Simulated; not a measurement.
# FeO3BaIrMn3N, r2SCAN: a self-consistent calculation at fixed positions

Program: an electronic-structure code (development build), plane waves with its own PAW datasets. The cell is a stack of two films. It was generated, and needn't be a real material.

## Input

Lengths are in Å, energies in eV and positions fractional. Keys for the starting density, mixing and convergence are left out.

```yaml
crystal:
  lattice:
    - [3.997702, -0.015414, 0.002487]
    - [-0.015414, 4.015145, -0.001649]
    - [0.005639, -0.00374, 9.106165]
  atoms:
    - { symbol: Fe, position: [0.201048, 0.794272, 0.361648], spin: 4.0 }
    - { symbol: O, position: [0.181367, 0.79411, 0.127658] }
    - { symbol: O, position: [0.684463, 0.787681, 0.355259] }
    - { symbol: O, position: [0.184954, 0.303897, 0.339517] }
    - { symbol: Ba, position: [0.698034, 0.288672, 0.107786] }
    - { symbol: Ir, position: [0.308898, 0.435285, 0.84063], spin: 1.0 }
    - { symbol: Mn, position: [0.306598, 0.93458, 0.626584], spin: 4.5 }
    - { symbol: Mn, position: [0.794992, 0.401488, 0.622121], spin: 4.5 }
    - { symbol: Mn, position: [0.793745, 0.925225, 0.832945], spin: 4.5 }
    - { symbol: "N", position: [0.816752, 0.938539, 0.62195] }
kpoints:
  mp_grid: { grid: [5, 5, 2], shift: [0.5, 0.5, 0.5] }
magnetization:
  spin_polarized: true
scf:
  occupations: { method: fermi_dirac }
hamiltonian:
  pseudopotentials: { kind: paw }
  xc: r2scan
basis:
  ecutwfc: 500
```

## Result

- Free energy: -36201.0427 eV per cell, -3620.1043 eV per atom (its zero depends on the PAW datasets)
- Energy extrapolated to zero smearing: -36200.9926 eV per cell
- Valence electrons: 111
- k-points at the start of the run: 25
- Spin: collinear
- Total spin moment of the cell: about -0.1 μB

Electrons near each atom are the smooth valence density's integral over a sphere (radii in Å: Fe 1.40, O 0.95, Ba 1.40, Ir 1.40, Mn 1.40, N 1.02). The spheres may overlap, only waves up to 11 Å⁻¹ are summed, and the values aren't ionic charges. The spin moments are the program's own, from other spheres that don't overlap.

| Atom | Electrons | Spin moment, μB |
|---|---|---|
| Fe 1 | 15.65 | -3.34 |
| O 2 | 5.53 | -0.10 |
| O 3 | 5.58 | -0.26 |
| O 4 | 5.57 | -0.17 |
| Ba 5 | 7.41 | 0.01 |
| Ir 6 | 15.90 | 0.29 |
| Mn 7 | 14.60 | 3.30 |
| Mn 8 | 14.51 | -3.32 |
| Mn 9 | 14.42 | 3.35 |
| N 10 | 5.09 | -0.09 |

Long-wave Fourier components of the smooth valence density, as its integral over the cell times exp(-iG·r), in electrons:

| h k l | d, Å | Re | Im |
|---|---|---|---|
| 0 0 1 | 9.106 | -13.7 | 18.3 |
| 0 0 2 | 4.553 | -16.5 | 5.74 |
| 0 1 0 | 4.015 | 7.25 | 12.1 |
| 1 0 0 | 3.998 | 3.81 | -8.20 |
| 0 1 -1 | 3.675 | -15.3 | -8.56 |
| 0 1 1 | 3.673 | 3.32 | -6.90 |
| 1 0 1 | 3.662 | -15.7 | 0.09 |
| 1 0 -1 | 3.659 | 9.06 | 8.03 |
| 0 0 3 | 3.035 | 9.77 | 4.09 |
| 0 1 -2 | 3.013 | 9.45 | -0.35 |
| 0 1 2 | 3.010 | -12.2 | -5.18 |
| 1 0 2 | 3.006 | 11.6 | 3.64 |
| 1 0 -2 | 3.002 | -13.2 | 2.14 |
| 1 -1 0 | 2.844 | -7.37 | -2.01 |

This state isn't known to be the ground state.
